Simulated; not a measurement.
# TmCl2, r2SCAN +U: a self-consistent calculation at fixed positions

Program: an electronic-structure code (development build), plane waves with its own PAW datasets. The cell is a known structure type with other elements put in, at an estimated volume. It was generated, and needn't be a real material.

## Input

Lengths are in Å, energies in eV and positions fractional. Keys for the starting density, mixing and convergence are left out.

```yaml
crystal:
  lattice:
    - [0.0, 3.3401492, 3.3401492]
    - [3.3401492, 0.0, 3.3401492]
    - [3.3401492, 3.3401492, 0.0]
  atoms:
    - { symbol: Tm, position: [0.0, 0.0, 0.0], spin: 1.0 }
    - { symbol: Cl, position: [0.25, 0.25, 0.25] }
    - { symbol: Cl, position: [0.75, 0.75, 0.75] }
kpoints:
  mp_grid: { grid: [5, 5, 5], shift: [0.0, 0.0, 0.0] }
magnetization:
  spin_polarized: true
scf:
  occupations: { method: gaussian, width: 0.0294 }
hamiltonian:
  pseudopotentials: { kind: paw }
  xc: r2scan
  hubbard:
    projectors: all-electron-ortho-atomic
    sites: [{ species: Tm, l: f, u_eff: 6.96 }]
basis:
  ecutwfc: 500
```

## Result

- Free energy: -15097.2859 eV per cell, -5032.4286 eV per atom (its zero depends on the PAW datasets)
- Energy extrapolated to zero smearing: -15097.2859 eV per cell
- Valence electrons: 37
- k-points at the start of the run: 10
- Spin: collinear
- Total spin moment of the cell: about 1.0 μB

Electrons near each atom are the smooth valence density's integral over a sphere (radii in Å: Tm 1.40, Cl 1.28). The spheres may overlap, only waves up to 11 Å⁻¹ are summed, and the values aren't ionic charges. The spin moments are the program's own, from other spheres that don't overlap.

| Atom | Electrons | Spin moment, μB |
|---|---|---|
| Tm 1 | 20.87 | 1.01 |
| Cl 2 | 6.30 | 0.00 |
| Cl 3 | 6.30 | 0.00 |

Eigenvalues of the Hubbard occupation matrices (spin up; spin down):

- Tm 1 4f: 1.00 1.00 1.00 1.00 1.00 1.00 1.00; 0.00 1.00 1.00 1.00 1.00 1.00 1.00

Long-wave Fourier components of the smooth valence density, as the integral over the cell of the density times exp(-iG·r), in electrons:

| h k l | d, Å | Re | Im |
|---|---|---|---|
| 1 1 1 | 3.857 | 17.9 | 0.00 |
| 0 0 1 | 3.857 | 17.9 | 0.00 |
| 0 1 0 | 3.857 | 17.9 | 0.00 |
| 1 0 0 | 3.857 | 17.9 | 0.00 |
| 0 1 1 | 3.340 | 8.66 | 0.00 |
| 1 0 1 | 3.340 | 8.66 | 0.00 |
| 1 1 0 | 3.340 | 8.66 | 0.00 |
| 1 1 2 | 2.362 | 18.2 | 0.00 |
| 1 2 1 | 2.362 | 18.2 | 0.00 |
| 1 -1 0 | 2.362 | 18.2 | 0.00 |
| 2 1 1 | 2.362 | 18.2 | 0.00 |
| 0 1 -1 | 2.362 | 18.2 | 0.00 |
| 1 0 -1 | 2.362 | 18.2 | 0.00 |
| 0 1 2 | 2.014 | 11.9 | 0.00 |

This state isn't known to be the ground state. An open f shell has many self-consistent states, and a run often ends in a higher one.
